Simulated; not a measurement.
# Zr2Ge2Se8, r2SCAN: a self-consistent calculation at fixed positions

Program: an electronic-structure code (development build), plane waves with its own PAW datasets. The cell is a known structure type with other elements put in, then strained and with its atoms displaced. It was generated, and needn't be a real material.

## Input

Lengths are in Å, energies in eV and positions fractional. Keys for the starting density, mixing and convergence are left out.

```yaml
crystal:
  lattice:
    - [3.806406, 0.042703, -0.07978]
    - [1.817733, -7.085631, -0.0959]
    - [0.220445, -0.077323, -10.130484]
  atoms:
    - { symbol: Zr, position: [0.356995, 0.29089, 0.226982] }
    - { symbol: Zr, position: [0.642095, 0.699332, 0.727135] }
    - { symbol: Ge, position: [0.233443, 0.536523, 0.036836] }
    - { symbol: Ge, position: [0.769557, 0.447707, 0.534103] }
    - { symbol: Se, position: [0.984215, 0.033493, 0.257109] }
    - { symbol: Se, position: [0.016462, 0.972744, 0.758388] }
    - { symbol: Se, position: [0.904486, 0.202009, 0.036107] }
    - { symbol: Se, position: [0.098481, 0.804888, 0.543779] }
    - { symbol: Se, position: [0.711816, 0.561626, 0.304798] }
    - { symbol: Se, position: [0.26723, 0.439942, 0.805964] }
    - { symbol: Se, position: [0.363927, 0.236974, 0.498868] }
    - { symbol: Se, position: [0.622146, 0.764796, 0.000884] }
kpoints:
  mp_grid: { grid: [5, 3, 2], shift: [0.0, 0.5, 0.0] }
magnetization:
  spin_polarized: false
scf:
  occupations: { method: fermi_dirac, width: 0.0761 }
  lower_state_search: "off"
hamiltonian:
  pseudopotentials: { kind: paw }
  xc: r2scan
basis:
  ecutwfc: 500
```

## Result

- Free energy: -60830.8493 eV per cell, -5069.2374 eV per atom (its zero depends on the PAW datasets)
- Energy extrapolated to zero smearing: -60830.8481 eV per cell
- Valence electrons: 180
- k-points at the start of the run: 16
- Spin: not polarised

Electrons near each atom are the smooth valence density's integral over a sphere (radii in Å: Zr 1.40, Ge 1.40, Se 1.40). The spheres may overlap, only waves up to 11 Å⁻¹ are summed, and the values aren't ionic charges.

| Atom | Electrons |
|---|---|
| Zr 1 | 10.09 |
| Zr 2 | 10.02 |
| Ge 3 | 13.01 |
| Ge 4 | 13.04 |
| Se 5 | 15.03 |
| Se 6 | 14.99 |
| Se 7 | 15.00 |
| Se 8 | 15.02 |
| Se 9 | 15.11 |
| Se 10 | 15.15 |
| Se 11 | 15.14 |
| Se 12 | 15.09 |

Long-wave Fourier components of the smooth valence density, as its integral over the cell times exp(-iG·r), in electrons:

| h k l | d, Å | Re | Im |
|---|---|---|---|
| 0 0 1 | 10.123 | 0.38 | 0.25 |
| 0 1 0 | 7.105 | -17.1 | -2.02 |
| 0 1 1 | 5.860 | -19.3 | 3.12 |
| 0 1 -1 | 5.771 | 18.1 | 2.79 |
| 0 0 2 | 5.061 | 7.26 | -8.27 |
| 0 1 2 | 4.154 | -11.5 | -7.43 |
| 0 1 -2 | 4.091 | -13.1 | 4.96 |
| 1 0 0 | 3.696 | 16.3 | -1.32 |
| 1 1 0 | 3.652 | 14.6 | -2.29 |
| 0 2 0 | 3.552 | 2.85 | 1.10 |
| 1 0 1 | 3.514 | 12.5 | 2.48 |
| 1 1 1 | 3.486 | -12.8 | 1.16 |
| 1 0 -1 | 3.430 | -12.6 | -1.47 |
| 1 1 -1 | 3.386 | 10.7 | 1.34 |

This state isn't known to be the ground state.
